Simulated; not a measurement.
# Cu2Sc2O4, PBE +U: a self-consistent calculation at fixed positions

Program: an electronic-structure code (development build), plane waves with its own PAW datasets. The cell matches entry 4000167 of the Crystallography Open Database, at 0.983 times its volume per atom.

## Input

Lengths are in Å, energies in eV and positions fractional. Keys for the starting density, mixing and convergence are left out.

```yaml
crystal:
  lattice:
    - [3.2240908, 0.0, 0.0]
    - [-1.6120454, 2.79214696, 0.0]
    - [0.0, 0.0, 11.36715255]
  atoms:
    - { symbol: Cu, position: [0.3333, 0.6667, 0.25] }
    - { symbol: Cu, position: [0.6666, 0.3333, 0.75] }
    - { symbol: Sc, position: [0.0, 0.0, 0.0] }
    - { symbol: Sc, position: [0.0, 0.0, 0.5] }
    - { symbol: O, position: [0.3333, 0.6667, 0.08994] }
    - { symbol: O, position: [0.6666, 0.3333, 0.58994] }
    - { symbol: O, position: [0.3333, 0.6667, 0.41006] }
    - { symbol: O, position: [0.6667, 0.3334, 0.91006] }
kpoints:
  mp_grid: { grid: [6, 6, 2], shift: [0.0, 0.0, 0.0] }
magnetization:
  spin_polarized: true
scf:
  occupations: { method: fermi_dirac }
hamiltonian:
  pseudopotentials: { kind: paw }
  xc: pbe
  hubbard:
    projectors: all-electron-ortho-atomic
    sites: [{ species: Cu, l: d, u_eff: 5.52 }]
basis:
  ecutwfc: 420
```

## Result

- Free energy: -19799.2809 eV per cell, -2474.9101 eV per atom (its zero depends on the PAW datasets)
- Energy extrapolated to zero smearing: -19799.2809 eV per cell
- Valence electrons: 84
- k-points at the start of the run: 40
- Spin: collinear, with every site's spin moment under 0.01 μB

Electrons near each atom are the smooth valence density's integral over a sphere (radii in Å: Cu 1.40, Sc 1.40, O 0.95). The spheres may overlap, only waves up to 11 Å⁻¹ are summed, and the values aren't ionic charges.

| Atom | Electrons |
|---|---|
| Cu 1 | 19.11 |
| Cu 2 | 19.11 |
| Sc 3 | 9.94 |
| Sc 4 | 9.94 |
| O 5 | 5.77 |
| O 6 | 5.77 |
| O 7 | 5.77 |
| O 8 | 5.77 |

Long-wave Fourier components of the smooth valence density, as its integral over the cell times exp(-iG·r), in electrons:

| h k l | d, Å | Re | Im |
|---|---|---|---|
| 0 0 2 | 5.684 | -7.27 | 0.00 |
| 0 0 4 | 2.842 | 29.6 | 0.00 |
| 0 1 0 | 2.792 | -10.9 | 0.00 |
| 1 0 0 | 2.792 | -10.9 | -0.01 |
| 1 -1 0 | 2.792 | -10.9 | -0.01 |
| 0 1 1 | 2.712 | 31.8 | 0.00 |
| 0 1 -1 | 2.712 | -31.8 | 0.00 |
| 1 0 1 | 2.712 | -31.8 | -0.01 |
| 1 0 -1 | 2.712 | 31.8 | 0.01 |
| 1 -1 1 | 2.712 | 31.8 | 0.01 |
| 1 -1 -1 | 2.712 | -31.8 | -0.01 |
| 0 1 2 | 2.506 | 20.6 | 0.00 |
| 0 1 -2 | 2.506 | 20.6 | 0.00 |
| 1 0 2 | 2.506 | 20.6 | 0.01 |

This state isn't known to be the ground state.
